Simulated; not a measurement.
# BH3, r2SCAN: a self-consistent calculation at fixed positions

Program: an electronic-structure code (development build), plane waves with its own PAW datasets. The system is an isolated atom, molecule or cluster in a periodic box.

## Input

Lengths are in Å, energies in eV and positions fractional. Keys for the starting density, mixing and convergence are left out.

```yaml
crystal:
  lattice:
    - [10.596474, 0.0, 0.0]
    - [0.0, 9.62885, 0.0]
    - [0.0, 0.0, 10.385065]
  atoms:
    - { symbol: B, position: [0.513886884, 0.510968783, 0.481792495] }
    - { symbol: H, position: [0.530832263, 0.53021125, 0.578120154] }
    - { symbol: H, position: [0.413462936, 0.544987259, 0.434797911] }
    - { symbol: H, position: [0.586537064, 0.455012741, 0.421879846] }
kpoints:
  mp_grid: { grid: [1, 1, 1], shift: [0.0, 0.0, 0.0] }
magnetization:
  spin_polarized: false
scf:
  occupations: { method: fermi_dirac }
  lower_state_search: "off"
hamiltonian:
  pseudopotentials: { kind: paw }
  xc: r2scan
basis:
  ecutwfc: 500
```

## Result

- Free energy: -202.9943 eV per cell, -50.7486 eV per atom (its zero depends on the PAW datasets)
- Energy extrapolated to zero smearing: -202.9943 eV per cell
- Valence electrons: 6
- k-points at the start of the run: 1
- Spin: not polarised

Electrons near each atom are the smooth valence density's integral over a sphere (radii in Å: B 1.15, H 0.66). The spheres may overlap, only waves up to 11 Å⁻¹ are summed, and the values aren't ionic charges.

| Atom | Electrons |
|---|---|
| B 1 | 3.37 |
| H 2 | 0.95 |
| H 3 | 0.78 |
| H 4 | 0.86 |

Long-wave Fourier components of the smooth valence density, as its integral over the cell times exp(-iG·r), in electrons:

| h k l | d, Å | Re | Im |
|---|---|---|---|
| 1 0 0 | 10.597 | -5.39 | 0.42 |
| 0 0 1 | 10.385 | -5.35 | -0.71 |
| 0 1 0 | 9.629 | -5.59 | 0.37 |
| 1 0 1 | 7.417 | 4.77 | 0.21 |
| 1 0 -1 | 7.417 | 4.85 | -0.93 |
| 1 1 0 | 7.126 | 5.30 | -0.75 |
| 1 -1 0 | 7.126 | 4.75 | -0.04 |
| 0 1 1 | 7.061 | 4.88 | 0.31 |
| 0 1 -1 | 7.061 | 5.10 | -1.00 |
| 1 1 1 | 5.876 | -4.59 | 0.01 |
| 1 1 -1 | 5.876 | -4.88 | 1.32 |
| 1 -1 1 | 5.876 | -4.32 | -0.37 |
| 1 -1 -1 | 5.876 | -4.18 | 0.40 |
| 2 0 0 | 5.298 | 3.87 | -0.71 |

This state isn't known to be the ground state.
